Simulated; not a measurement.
# Ga12Co4, r2SCAN: a self-consistent calculation at fixed positions

Program: an electronic-structure code (development build), plane waves with its own PAW datasets. The cell is a known structure type with other elements put in, then strained and with its atoms displaced. It was generated, and needn't be a real material.

## Input

Lengths are in Å, energies in eV and positions fractional. Keys for the starting density, mixing and convergence are left out.

```yaml
crystal:
  lattice:
    - [6.254147, 0.002312, -0.079083]
    - [0.002312, 6.208583, 0.047671]
    - [-0.082152, 0.049521, 6.367827]
  atoms:
    - { symbol: Ga, position: [0.142962, 0.376633, 0.006851] }
    - { symbol: Ga, position: [0.338402, 0.870457, 0.994109] }
    - { symbol: Ga, position: [0.846143, 0.643396, 0.009693] }
    - { symbol: Ga, position: [0.653267, 0.143052, 0.997943] }
    - { symbol: Ga, position: [0.354859, 0.845243, 0.517663] }
    - { symbol: Ga, position: [0.148565, 0.331169, 0.504812] }
    - { symbol: Ga, position: [0.651703, 0.167304, 0.501473] }
    - { symbol: Ga, position: [0.84806, 0.656876, 0.509595] }
    - { symbol: Ga, position: [0.010402, 0.00186, 0.268197] }
    - { symbol: Ga, position: [0.981304, 0.993728, 0.756376] }
    - { symbol: Ga, position: [0.500031, 0.492834, 0.768505] }
    - { symbol: Ga, position: [0.480174, 0.514418, 0.250379] }
    - { symbol: Co, position: [0.353394, 0.164313, 0.227579] }
    - { symbol: Co, position: [0.175129, 0.675668, 0.754993] }
    - { symbol: Co, position: [0.661792, 0.869616, 0.25829] }
    - { symbol: Co, position: [0.831323, 0.33908, 0.749148] }
kpoints:
  mp_grid: { grid: [3, 3, 3], shift: [0.0, 0.0, 0.0] }
magnetization:
  spin_polarized: false
scf:
  occupations: { method: fermi_dirac, width: 0.0146 }
  lower_state_search: "off"
hamiltonian:
  pseudopotentials: { kind: paw }
  xc: r2scan
basis:
  ecutwfc: 500
```

## Result

- Free energy: -66011.5030 eV per cell, -4125.7189 eV per atom (its zero depends on the PAW datasets)
- Energy extrapolated to zero smearing: -66011.5017 eV per cell
- Valence electrons: 224
- k-points at the start of the run: 14
- Spin: not polarised

Electrons near each atom are the smooth valence density's integral over a sphere (radii in Å: Ga 1.40, Co 1.39). The spheres may overlap, only waves up to 11 Å⁻¹ are summed, and the values aren't ionic charges.

| Atom | Electrons |
|---|---|
| Ga 1 | 12.24 |
| Ga 2 | 12.28 |
| Ga 3 | 12.09 |
| Ga 4 | 12.25 |
| Ga 5 | 12.20 |
| Ga 6 | 12.03 |
| Ga 7 | 12.24 |
| Ga 8 | 12.11 |
| Ga 9 | 12.13 |
| Ga 10 | 12.22 |
| Ga 11 | 12.20 |
| Ga 12 | 12.08 |
| Co 13 | 17.21 |
| Co 14 | 17.34 |
| Co 15 | 17.14 |
| Co 16 | 17.30 |

Long-wave Fourier components of the smooth valence density, as its integral over the cell times exp(-iG·r), in electrons:

| h k l | d, Å | Re | Im |
|---|---|---|---|
| 0 0 1 | 6.366 | 2.36 | 2.00 |
| 1 0 0 | 6.253 | -2.12 | 0.28 |
| 0 1 0 | 6.208 | 3.35 | -1.06 |
| 1 0 -1 | 4.519 | -0.41 | -32.5 |
| 0 1 1 | 4.479 | -4.80 | -31.4 |
| 0 1 -1 | 4.410 | 0.59 | 29.9 |
| 1 1 0 | 4.408 | 0.36 | 4.21 |
| 1 0 1 | 4.405 | -2.65 | 26.2 |
| 1 -1 0 | 4.403 | -7.59 | 0.18 |
| 1 -1 -1 | 3.671 | -5.86 | 35.1 |
| 1 1 -1 | 3.636 | -6.55 | -40.2 |
| 1 1 1 | 3.612 | 1.60 | 45.1 |
| 1 -1 1 | 3.573 | -0.31 | -40.4 |
| 0 0 2 | 3.183 | -14.1 | -1.48 |

This state isn't known to be the ground state.
